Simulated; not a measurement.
# HfLi2F6, r2SCAN: a self-consistent calculation at fixed positions

Program: an electronic-structure code (development build), plane waves with its own PAW datasets. The cell matches entry 4331655 of the Crystallography Open Database, at 1.006 times its volume per atom.

## Input

Lengths are in Å, energies in eV and positions fractional. Keys for the starting density, mixing and convergence are left out.

```yaml
crystal:
  lattice:
    - [2.49221, 4.316632, 0.0]
    - [-2.49221, 4.316632, 0.0]
    - [0.0, 0.0, 4.653883]
  atoms:
    - { symbol: Hf, position: [0.0, 0.0, 0.0] }
    - { symbol: Li, position: [0.3333, 0.3334, 0.5] }
    - { symbol: Li, position: [0.6667, 0.6666, 0.5] }
    - { symbol: F, position: [0.0, 0.3278, 0.2554] }
    - { symbol: F, position: [0.6722, 0.0, 0.2554] }
    - { symbol: F, position: [0.3278, 0.6722, 0.2554] }
    - { symbol: F, position: [0.6722, 0.3278, 0.7446] }
    - { symbol: F, position: [0.3278, 0.0, 0.7446] }
    - { symbol: F, position: [0.0, 0.6722, 0.7446] }
kpoints:
  mp_grid: { grid: [4, 4, 4], shift: [0.0, 0.0, 0.0] }
magnetization:
  spin_polarized: false
scf:
  occupations: { method: fermi_dirac }
  lower_state_search: "off"
hamiltonian:
  pseudopotentials: { kind: paw }
  xc: r2scan
basis:
  ecutwfc: 500
```

## Result

- Free energy: -21017.8583 eV per cell, -2335.3176 eV per atom (its zero depends on the PAW datasets)
- Energy extrapolated to zero smearing: -21017.8583 eV per cell
- Valence electrons: 74
- k-points at the start of the run: 24
- Spin: not polarised

Electrons near each atom are the smooth valence density's integral over a sphere (radii in Å: Hf 1.40, Li 1.40, F 0.96). The spheres may overlap, only waves up to 11 Å⁻¹ are summed, and the values aren't ionic charges.

| Atom | Electrons |
|---|---|
| Hf 1 | 24.33 |
| Li 2 | 3.40 |
| Li 3 | 3.40 |
| F 4 | 6.78 |
| F 5 | 6.78 |
| F 6 | 6.78 |
| F 7 | 6.78 |
| F 8 | 6.78 |
| F 9 | 6.78 |

Long-wave Fourier components of the smooth valence density, as its integral over the cell times exp(-iG·r), in electrons:

| h k l | d, Å | Re | Im |
|---|---|---|---|
| 0 0 1 | 4.654 | 15.3 | 0.00 |
| 0 1 0 | 4.317 | 19.2 | 0.00 |
| 1 0 0 | 4.317 | 19.2 | 0.00 |
| 1 1 0 | 4.317 | 19.2 | 0.00 |
| 0 1 1 | 3.165 | 19.7 | 0.00 |
| 0 1 -1 | 3.165 | 19.7 | 0.00 |
| 1 0 1 | 3.165 | 19.7 | 0.00 |
| 1 0 -1 | 3.165 | 19.7 | 0.00 |
| 1 1 1 | 3.165 | 19.7 | 0.00 |
| 1 1 -1 | 3.165 | 19.7 | 0.00 |
| 1 2 0 | 2.492 | 3.83 | 0.00 |
| 1 -1 0 | 2.492 | 3.83 | 0.00 |
| 2 1 0 | 2.492 | 3.83 | 0.00 |
| 0 0 2 | 2.327 | -10.3 | 0.00 |

This state isn't known to be the ground state.
